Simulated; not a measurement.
# Nd4S8Tl4, PBE: a self-consistent calculation at fixed positions

Program: an electronic-structure code (development build), plane waves with its own PAW datasets. The cell is a known structure type with other elements put in, then strained and with its atoms displaced. It was generated, and needn't be a real material.

## Input

Lengths are in Å, energies in eV and positions fractional. Keys for the starting density, mixing and convergence are left out.

```yaml
crystal:
  lattice:
    - [6.982991, 0.000156, 0.011258]
    - [0.000172, 7.68692, 0.012237]
    - [-1.098159, 0.011434, 7.17784]
  atoms:
    - { symbol: Nd, position: [0.826318, 0.058478, 0.197352] }
    - { symbol: Nd, position: [0.195917, 0.556186, 0.308534] }
    - { symbol: Nd, position: [0.186353, 0.933321, 0.80084] }
    - { symbol: Nd, position: [0.812072, 0.448767, 0.706682] }
    - { symbol: S, position: [0.420771, 0.61404, 0.732228] }
    - { symbol: S, position: [0.588733, 0.131709, 0.797832] }
    - { symbol: S, position: [0.583339, 0.383008, 0.275184] }
    - { symbol: S, position: [0.424844, 0.88065, 0.220911] }
    - { symbol: Tl, position: [0.406558, 0.148497, 0.433793] }
    - { symbol: Tl, position: [0.579587, 0.635464, 0.068016] }
    - { symbol: Tl, position: [0.590203, 0.845845, 0.555529] }
    - { symbol: Tl, position: [0.41197, 0.352671, 0.946323] }
    - { symbol: S, position: [0.089517, 0.242438, 0.501739] }
    - { symbol: S, position: [0.900814, 0.732067, 0.999696] }
    - { symbol: S, position: [0.909214, 0.757294, 0.499318] }
    - { symbol: S, position: [0.091859, 0.270117, 0.9972] }
kpoints:
  mp_grid: { grid: [3, 3, 3], shift: [0.5, 0.5, 0.5] }
magnetization:
  spin_polarized: false
scf:
  occupations: { method: fermi_dirac }
  lower_state_search: "off"
hamiltonian:
  pseudopotentials: { kind: paw }
  xc: pbe
basis:
  ecutwfc: 420
```

## Result

- Free energy: -82321.3940 eV per cell, -5145.0871 eV per atom (its zero depends on the PAW datasets)
- Energy extrapolated to zero smearing: -82319.9573 eV per cell
- Valence electrons: 156
- k-points at the start of the run: 14
- Spin: not polarised

Electrons near each atom are the smooth valence density's integral over a sphere (radii in Å: Nd 1.40, S 1.32, Tl 1.40). The spheres may overlap, only waves up to 11 Å⁻¹ are summed, and the values aren't ionic charges.

| Atom | Electrons |
|---|---|
| Nd 1 | 11.45 |
| Nd 2 | 11.46 |
| Nd 3 | 11.44 |
| Nd 4 | 11.47 |
| S 5 | 5.45 |
| S 6 | 5.38 |
| S 7 | 5.49 |
| S 8 | 5.44 |
| Tl 9 | 11.56 |
| Tl 10 | 11.69 |
| Tl 11 | 11.58 |
| Tl 12 | 11.71 |
| S 13 | 5.38 |
| S 14 | 5.37 |
| S 15 | 5.40 |
| S 16 | 5.40 |

Long-wave Fourier components of the smooth valence density, as its integral over the cell times exp(-iG·r), in electrons:

| h k l | d, Å | Re | Im |
|---|---|---|---|
| 0 1 0 | 7.687 | -2.86 | 0.27 |
| 0 0 1 | 7.180 | 1.17 | -1.21 |
| 1 0 0 | 6.904 | -20.8 | -0.56 |
| 1 0 -1 | 5.396 | -0.10 | -0.79 |
| 0 1 1 | 5.255 | -10.7 | -2.37 |
| 0 1 -1 | 5.239 | -8.86 | -0.98 |
| 1 1 0 | 5.138 | -5.26 | -0.46 |
| 1 -1 0 | 5.135 | 9.47 | 0.01 |
| 1 0 1 | 4.642 | -1.68 | 2.11 |
| 1 -1 -1 | 4.421 | -3.17 | 0.89 |
| 1 1 -1 | 4.412 | 1.06 | 0.79 |
| 1 1 1 | 3.978 | 37.5 | 0.33 |
| 1 -1 1 | 3.969 | 36.4 | -2.60 |
| 0 2 0 | 3.843 | 2.22 | -0.15 |

This state isn't known to be the ground state.
